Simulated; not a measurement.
# Cd4Cr8O16, a composed functional: a self-consistent calculation at fixed positions

Program: an electronic-structure code (development build), plane waves with its own PAW datasets. The cell is strained, with displaced atoms. It was generated, and needn't be a real material.

## Input

Lengths are in Å, energies in eV and positions fractional. Keys for the starting density, mixing and convergence are left out.

```yaml
crystal:
  lattice:
    - [-4.313401, 8.652793, 4.383439]
    - [4.284971, 0.013788, 4.327434]
    - [4.295422, 4.315739, 0.003337]
  atoms:
    - { symbol: Cd, position: [0.000324, 0.00476, 0.982272] }
    - { symbol: Cd, position: [0.498449, 0.488642, 0.0084] }
    - { symbol: Cd, position: [0.127919, 0.373651, 0.25367] }
    - { symbol: Cd, position: [0.619655, 0.878036, 0.253162] }
    - { symbol: Cr, position: [0.314398, 0.937818, 0.62392] }
    - { symbol: Cr, position: [0.803618, 0.446863, 0.625538] }
    - { symbol: Cr, position: [0.068357, 0.675491, 0.632614] }
    - { symbol: Cr, position: [0.56258, 0.176887, 0.621136] }
    - { symbol: Cr, position: [0.305807, 0.946558, 0.131603] }
    - { symbol: Cr, position: [0.807453, 0.434669, 0.127886] }
    - { symbol: Cr, position: [0.326029, 0.442396, 0.613944] }
    - { symbol: Cr, position: [0.810568, 0.9331, 0.625369] }
    - { symbol: O, position: [0.201653, 0.573242, 0.385689] }
    - { symbol: O, position: [0.702312, 0.073817, 0.401] }
    - { symbol: O, position: [0.202417, 0.070396, 0.865603] }
    - { symbol: O, position: [0.695266, 0.551002, 0.871393] }
    - { symbol: O, position: [0.193559, 0.564061, 0.831276] }
    - { symbol: O, position: [0.691503, 0.104759, 0.829167] }
    - { symbol: O, position: [0.425273, 0.84288, 0.848371] }
    - { symbol: O, position: [0.937089, 0.347884, 0.87386] }
    - { symbol: O, position: [0.419091, 0.803435, 0.407992] }
    - { symbol: O, position: [0.90781, 0.303722, 0.383849] }
    - { symbol: O, position: [0.430383, 0.295829, 0.856333] }
    - { symbol: O, position: [0.936388, 0.799119, 0.876218] }
    - { symbol: O, position: [0.189751, 0.037851, 0.399439] }
    - { symbol: O, position: [0.692175, 0.519955, 0.397744] }
    - { symbol: O, position: [0.426393, 0.313601, 0.409287] }
    - { symbol: O, position: [0.933093, 0.794949, 0.424426] }
kpoints:
  mp_grid: { grid: [2, 4, 4], shift: [0.0, 0.0, 0.0] }
magnetization:
  spin_polarized: false
scf:
  occupations: { method: gaussian, width: 0.0704 }
  lower_state_search: "off"
hamiltonian:
  pseudopotentials: { kind: paw }
  xc: { exchange: r2scan, correlation: pbesol }
basis:
  ecutwfc: 500
```

## Result

- Free energy: -69315.0101 eV per cell, -2475.5361 eV per atom (its zero depends on the PAW datasets)
- Energy extrapolated to zero smearing: -69314.9739 eV per cell
- Valence electrons: 288
- k-points at the start of the run: 20
- Spin: not polarised

Electrons near each atom are the smooth valence density's integral over a sphere (radii in Å: Cd 1.40, Cr 1.40, O 0.95). The spheres may overlap, only waves up to 11 Å⁻¹ are summed, and the values aren't ionic charges.

| Atom | Electrons |
|---|---|
| Cd 1 | 19.33 |
| Cd 2 | 19.22 |
| Cd 3 | 19.09 |
| Cd 4 | 19.00 |
| Cr 5 | 13.77 |
| Cr 6 | 13.74 |
| Cr 7 | 13.66 |
| Cr 8 | 13.66 |
| Cr 9 | 13.46 |
| Cr 10 | 13.70 |
| Cr 11 | 14.04 |
| Cr 12 | 13.69 |
| O 13 | 5.75 |
| O 14 | 5.78 |
| O 15 | 5.74 |
| O 16 | 5.78 |
| O 17 | 5.75 |
| O 18 | 5.75 |
| O 19 | 5.75 |
| O 20 | 5.75 |
| O 21 | 5.79 |
| O 22 | 5.73 |
| O 23 | 5.77 |
| O 24 | 5.77 |
| O 25 | 5.77 |
| O 26 | 5.76 |
| O 27 | 5.80 |
| O 28 | 5.72 |

Long-wave Fourier components of the smooth valence density, as the integral over the cell of the density times exp(-iG·r), in electrons:

| h k l | d, Å | Re | Im |
|---|---|---|---|
| 1 0 0 | 10.018 | -2.78 | -1.11 |
| 0 1 0 | 5.209 | -1.60 | -3.85 |
| 1 0 1 | 5.199 | 3.04 | 1.62 |
| 0 1 1 | 5.184 | -2.33 | -1.09 |
| 2 0 0 | 5.009 | -7.50 | 5.18 |
| 1 1 1 | 4.987 | -5.49 | -4.93 |
| 0 0 1 | 4.982 | -9.39 | 8.11 |
| 1 -1 0 | 4.966 | -4.82 | -6.94 |
| 1 1 0 | 4.340 | 2.75 | 0.72 |
| 2 0 1 | 4.317 | 3.75 | 1.14 |
| 1 -1 -1 | 4.297 | 0.08 | -2.86 |
| 2 1 1 | 3.980 | 0.20 | -0.28 |
| 1 0 -1 | 3.968 | 3.83 | -1.51 |
| 2 -1 0 | 3.948 | 2.41 | -1.66 |

This state isn't known to be the ground state. Spin polarisation was switched off, and a magnetic state may lie much lower.
